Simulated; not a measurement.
# Ge2Pr2S2, PBE: a self-consistent calculation at fixed positions

Program: an electronic-structure code (development build), plane waves with its own PAW datasets. The cell is a known structure type with other elements put in, at an estimated volume. It was generated, and needn't be a real material.

## Input

Lengths are in Å, energies in eV and positions fractional. Keys for the starting density, mixing and convergence are left out.

```yaml
crystal:
  lattice:
    - [0.0, 3.90049208, 0.0]
    - [3.90049208, 0.0, 0.0]
    - [1.95024604, 1.95024604, -8.48144968]
  atoms:
    - { symbol: Ge, position: [0.5, 0.0, 0.0], spin: 0.0 }
    - { symbol: Ge, position: [0.0, 0.5, 0.0], spin: 0.0 }
    - { symbol: Pr, position: [0.1394, 0.1394, 0.7212], spin: 2.0 }
    - { symbol: Pr, position: [0.8606, 0.8606, 0.2788], spin: -2.0 }
    - { symbol: S, position: [0.3113, 0.3113, 0.3774], spin: 0.0 }
    - { symbol: S, position: [0.6887, 0.6887, 0.6226], spin: 0.0 }
kpoints:
  mp_grid: { grid: [5, 5, 2], shift: [0.5, 0.5, 0.0] }
magnetization:
  spin_polarized: true
scf:
  occupations: { method: fermi_dirac }
hamiltonian:
  pseudopotentials: { kind: paw }
  xc: pbe
basis:
  ecutwfc: 420
```

## Result

- Free energy: -24270.9827 eV per cell, -4045.1638 eV per atom (its zero depends on the PAW datasets)
- Energy extrapolated to zero smearing: -24270.7703 eV per cell
- Valence electrons: 66
- k-points at the start of the run: 18
- Spin: collinear
- Total spin moment of the cell: about 0.0 μB

Electrons near each atom are the smooth valence density's integral over a sphere (radii in Å: Ge 1.40, Pr 1.40, S 1.32). The spheres may overlap, only waves up to 11 Å⁻¹ are summed, and the values aren't ionic charges. The spin moments are the program's own, from other spheres that don't overlap.

| Atom | Electrons | Spin moment, μB |
|---|---|---|
| Ge 1 | 12.93 | 0.00 |
| Ge 2 | 12.93 | 0.00 |
| Pr 3 | 10.47 | 1.80 |
| Pr 4 | 10.47 | -1.80 |
| S 5 | 5.37 | 0.04 |
| S 6 | 5.37 | -0.04 |

Long-wave Fourier components of the smooth valence density, as its integral over the cell times exp(-iG·r), in electrons:

| h k l | d, Å | Re | Im |
|---|---|---|---|
| 0 0 1 | 8.481 | 14.5 | 0.00 |
| 0 0 2 | 4.241 | 7.54 | 0.00 |
| 0 1 0 | 3.801 | 6.74 | 0.00 |
| 0 1 1 | 3.801 | 6.74 | 0.00 |
| 1 0 0 | 3.801 | 6.74 | 0.00 |
| 1 0 1 | 3.801 | 6.74 | 0.00 |
| 0 1 2 | 3.211 | -5.16 | 0.00 |
| 0 1 -1 | 3.211 | -5.16 | 0.00 |
| 1 0 2 | 3.211 | -5.16 | 0.00 |
| 1 0 -1 | 3.211 | -5.16 | 0.00 |
| 0 0 3 | 2.827 | 26.8 | 0.00 |
| 1 1 1 | 2.758 | -4.09 | 0.00 |
| 1 -1 0 | 2.758 | -4.10 | 0.00 |
| 1 1 0 | 2.623 | -22.4 | 0.00 |

This state isn't known to be the ground state. An open f shell has many self-consistent states, and a run often ends in a higher one.
